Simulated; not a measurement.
# V2Ta2N2, LDA: a self-consistent calculation at fixed positions

Program: an electronic-structure code (development build), plane waves with its own PAW datasets. The cell is a known structure type with other elements put in, at an estimated volume. It was generated, and needn't be a real material.

## Input

Lengths are in Å, energies in eV and positions fractional. Keys for the starting density, mixing and convergence are left out.

```yaml
crystal:
  lattice:
    - [3.04348691, 0.0, 0.0]
    - [0.0, 3.04348691, 0.0]
    - [0.0, 0.0, 7.70502949]
  atoms:
    - { symbol: V, position: [0.0, 0.5, 0.9], spin: 2, spin_axis: [0.0, 0.0, 1.0] }
    - { symbol: V, position: [0.5, 0.0, 0.1], spin: -2, spin_axis: [0.0, 0.0, 1.0] }
    - { symbol: Ta, position: [0.0, 0.5, 0.335] }
    - { symbol: Ta, position: [0.5, 0.0, 0.665] }
    - { symbol: "N", position: [0.0, 0.5, 0.617] }
    - { symbol: "N", position: [0.5, 0.0, 0.383] }
kpoints:
  mp_grid: { grid: [6, 6, 3], shift: [0.5, 0.5, 0.0] }
magnetization:
  noncollinear: true
  spin_orbit: false
scf:
  occupations: { method: fermi_dirac, width: 0.0129 }
hamiltonian:
  pseudopotentials: { kind: paw }
  xc: lda
basis:
  ecutwfc: 420
```

## Result

- Free energy: -25839.3371 eV per cell, -4306.5562 eV per atom (its zero depends on the PAW datasets)
- Energy extrapolated to zero smearing: -25839.3364 eV per cell
- Valence electrons: 62
- k-points at the start of the run: 12
- Spin: spinor wavefunctions, with every site's spin moment under 0.01 μB

Electrons near each atom are the smooth valence density's integral over a sphere (radii in Å: V 1.40, Ta 1.40, N 1.02). The spheres may overlap, only waves up to 11 Å⁻¹ are summed, and the values aren't ionic charges.

| Atom | Electrons |
|---|---|
| V 1 | 12.45 |
| V 2 | 12.45 |
| Ta 3 | 11.62 |
| Ta 4 | 11.62 |
| N 5 | 5.10 |
| N 6 | 5.10 |

Long-wave Fourier components of the smooth valence density, as its integral over the cell times exp(-iG·r), in electrons:

| h k l | d, Å | Re | Im |
|---|---|---|---|
| 0 0 1 | 7.705 | 0.84 | 0.00 |
| 0 0 2 | 3.853 | -1.24 | 0.00 |
| 0 1 1 | 2.831 | 0.00 | -3.10 |
| 0 1 -1 | 2.831 | 0.00 | 3.10 |
| 1 0 1 | 2.831 | 0.00 | 3.10 |
| 1 0 -1 | 2.831 | 0.00 | -3.10 |
| 0 0 3 | 2.568 | 9.37 | 0.00 |
| 0 1 2 | 2.388 | 0.00 | -16.0 |
| 0 1 -2 | 2.388 | 0.00 | 16.0 |
| 1 0 2 | 2.388 | 0.00 | 16.0 |
| 1 0 -2 | 2.388 | 0.00 | -16.0 |
| 1 1 0 | 2.152 | -24.9 | 0.00 |
| 1 -1 0 | 2.152 | -24.9 | 0.00 |
| 1 1 1 | 2.073 | -2.36 | 0.00 |

This state isn't known to be the ground state.
